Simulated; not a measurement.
# C2W2O8, PBE: a self-consistent calculation at fixed positions

Program: an electronic-structure code (development build), plane waves with its own PAW datasets. The cell is a known structure type with other elements put in, then strained and with its atoms displaced. It was generated, and needn't be a real material.

## Input

Lengths are in Å, energies in eV and positions fractional. Keys for the starting density, mixing and convergence are left out.

```yaml
crystal:
  lattice:
    - [4.436944, 2.796606, 0.003843]
    - [4.433689, -2.791433, -0.001844]
    - [0.176481, -0.00442, -4.443385]
  atoms:
    - { symbol: C, position: [0.25789, 0.262782, 0.520118] }
    - { symbol: C, position: [0.743221, 0.738357, 0.490868] }
    - { symbol: W, position: [0.777137, 0.227681, 0.005533] }
    - { symbol: W, position: [0.222361, 0.774799, 0.993075] }
    - { symbol: O, position: [0.395531, 0.907819, 0.701972] }
    - { symbol: O, position: [0.100483, 0.597544, 0.297762] }
    - { symbol: O, position: [0.60685, 0.092372, 0.293775] }
    - { symbol: O, position: [0.902921, 0.389314, 0.696582] }
    - { symbol: O, position: [0.121082, 0.104386, 0.22041] }
    - { symbol: O, position: [0.874796, 0.897516, 0.771122] }
    - { symbol: O, position: [0.410629, 0.399229, 0.809563] }
    - { symbol: O, position: [0.595217, 0.591162, 0.200463] }
kpoints:
  mp_grid: { grid: [4, 4, 4], shift: [0.5, 0.5, 0.5] }
magnetization:
  spin_polarized: false
scf:
  occupations: { method: fermi_dirac }
  lower_state_search: "off"
hamiltonian:
  pseudopotentials: { kind: paw }
  xc: pbe
basis:
  ecutwfc: 420
```

## Result

- Free energy: -25795.6048 eV per cell, -2149.6337 eV per atom (its zero depends on the PAW datasets)
- Energy extrapolated to zero smearing: -25795.5600 eV per cell
- Valence electrons: 84
- k-points at the start of the run: 32
- Spin: not polarised

Electrons near each atom are the smooth valence density's integral over a sphere (radii in Å: C 1.06, W 1.40, O 0.95). The spheres may overlap, only waves up to 11 Å⁻¹ are summed, and the values aren't ionic charges.

| Atom | Electrons |
|---|---|
| C 1 | 3.19 |
| C 2 | 3.19 |
| W 3 | 14.03 |
| W 4 | 13.84 |
| O 5 | 5.71 |
| O 6 | 5.69 |
| O 7 | 5.71 |
| O 8 | 5.72 |
| O 9 | 5.83 |
| O 10 | 5.80 |
| O 11 | 5.78 |
| O 12 | 5.76 |

Long-wave Fourier components of the smooth valence density, as its integral over the cell times exp(-iG·r), in electrons:

| h k l | d, Å | Re | Im |
|---|---|---|---|
| 1 0 0 | 4.730 | 2.24 | 0.25 |
| 0 1 0 | 4.724 | 2.80 | -0.70 |
| 0 0 1 | 4.443 | 13.2 | 0.08 |
| 1 1 0 | 4.432 | 13.4 | -0.09 |
| 0 1 1 | 3.274 | 1.11 | 0.23 |
| 1 0 1 | 3.270 | 0.88 | -0.32 |
| 1 0 -1 | 3.208 | 1.32 | -0.22 |
| 1 1 1 | 3.202 | 22.1 | 0.14 |
| 0 1 -1 | 3.201 | 1.68 | -0.81 |
| 1 1 -1 | 3.078 | 22.1 | 0.22 |
| 1 -1 0 | 2.794 | -8.78 | 0.11 |
| 2 1 0 | 2.613 | -0.24 | -0.04 |
| 1 2 0 | 2.611 | -0.68 | -0.18 |
| 1 -1 -1 | 2.367 | -4.55 | -0.38 |

This state isn't known to be the ground state.
